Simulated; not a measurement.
# TiN2C2S2, PBEsol with spin-orbit coupling: a self-consistent calculation at fixed positions

Program: an electronic-structure code (development build), plane waves with its own PAW datasets. The cell is a known structure type with other elements put in, at an estimated volume. It was generated, and needn't be a real material.

## Input

Lengths are in Å, energies in eV and positions fractional. Keys for the starting density, mixing and convergence are left out.

```yaml
crystal:
  lattice:
    - [0.0, 3.817235, 0.0]
    - [5.461206, -1.908617, 0.0]
    - [1.788553, 0.0, -6.061302]
  atoms:
    - { symbol: Ti, position: [0.0, 0.0, 0.0], spin: 1, spin_axis: [-0.56183, -0.42918, 0.70721] }
    - { symbol: "N", position: [0.86201, 0.72402, 0.82944] }
    - { symbol: "N", position: [0.13799, 0.27598, 0.17056] }
    - { symbol: C, position: [0.7618, 0.5236, 0.7829] }
    - { symbol: C, position: [0.2382, 0.4764, 0.2171] }
    - { symbol: S, position: [0.6218, 0.2436, 0.739] }
    - { symbol: S, position: [0.3782, 0.7564, 0.261] }
kpoints:
  mp_grid: { grid: [5, 4, 3], shift: [0.5, 0.0, 0.0] }
magnetization:
  noncollinear: true
  spin_orbit: true
scf:
  occupations: { method: fermi_dirac, width: 0.0557 }
hamiltonian:
  pseudopotentials: { kind: paw_fr }
  xc: pbesol
basis:
  ecutwfc: 420
```

## Result

- Free energy: -5494.5639 eV per cell, -784.9377 eV per atom (its zero depends on the PAW datasets)
- Energy extrapolated to zero smearing: -5494.5491 eV per cell
- Valence electrons: 42
- k-points at the start of the run: 31
- Spin: spinor wavefunctions
- Total spin moment of the cell: about (-1.1, -0.8, 1.3) μB

Electrons near each atom are the smooth valence density's integral over a sphere (radii in Å: Ti 1.40, N 1.02, C 1.06, S 1.32). The spheres may overlap, only waves up to 11 Å⁻¹ are summed, and the values aren't ionic charges. The spin moments are the program's own, under a smooth weight round each atom that overlaps its neighbours', so an atom can show some of a neighbour's spin and they needn't add up to the total.

| Atom | Electrons | Spin moment (x, y, z), μB |
|---|---|---|
| Ti 1 | 10.95 | -0.64, -0.49, 0.80 |
| N 2 | 5.25 | -0.04, -0.03, 0.05 |
| N 3 | 5.25 | -0.04, -0.03, 0.05 |
| C 4 | 4.71 | -0.06, -0.05, 0.08 |
| C 5 | 4.71 | -0.06, -0.05, 0.08 |
| S 6 | 5.70 | -0.03, -0.02, 0.04 |
| S 7 | 5.70 | -0.03, -0.02, 0.04 |

Long-wave Fourier components of the smooth valence density, as its integral over the cell times exp(-iG·r), in electrons:

| h k l | d, Å | Re | Im |
|---|---|---|---|
| 0 0 1 | 6.061 | 15.4 | 0.00 |
| 0 1 0 | 5.238 | 2.38 | 0.00 |
| 0 1 1 | 4.671 | 7.56 | 0.00 |
| 1 0 0 | 3.587 | 8.81 | 0.00 |
| 1 -1 0 | 3.587 | 8.81 | 0.00 |
| 0 1 -1 | 3.503 | 7.28 | 0.00 |
| 1 0 1 | 3.227 | -3.12 | 0.00 |
| 1 -1 -1 | 3.227 | -3.12 | 0.00 |
| 0 0 2 | 3.031 | -5.43 | 0.00 |
| 0 1 2 | 3.020 | 5.16 | 0.00 |
| 1 0 -1 | 2.963 | 21.7 | 0.00 |
| 1 -1 1 | 2.963 | 21.7 | 0.00 |
| 0 2 1 | 2.698 | 8.12 | 0.00 |
| 0 2 0 | 2.619 | 0.27 | 0.00 |

This state isn't known to be the ground state.
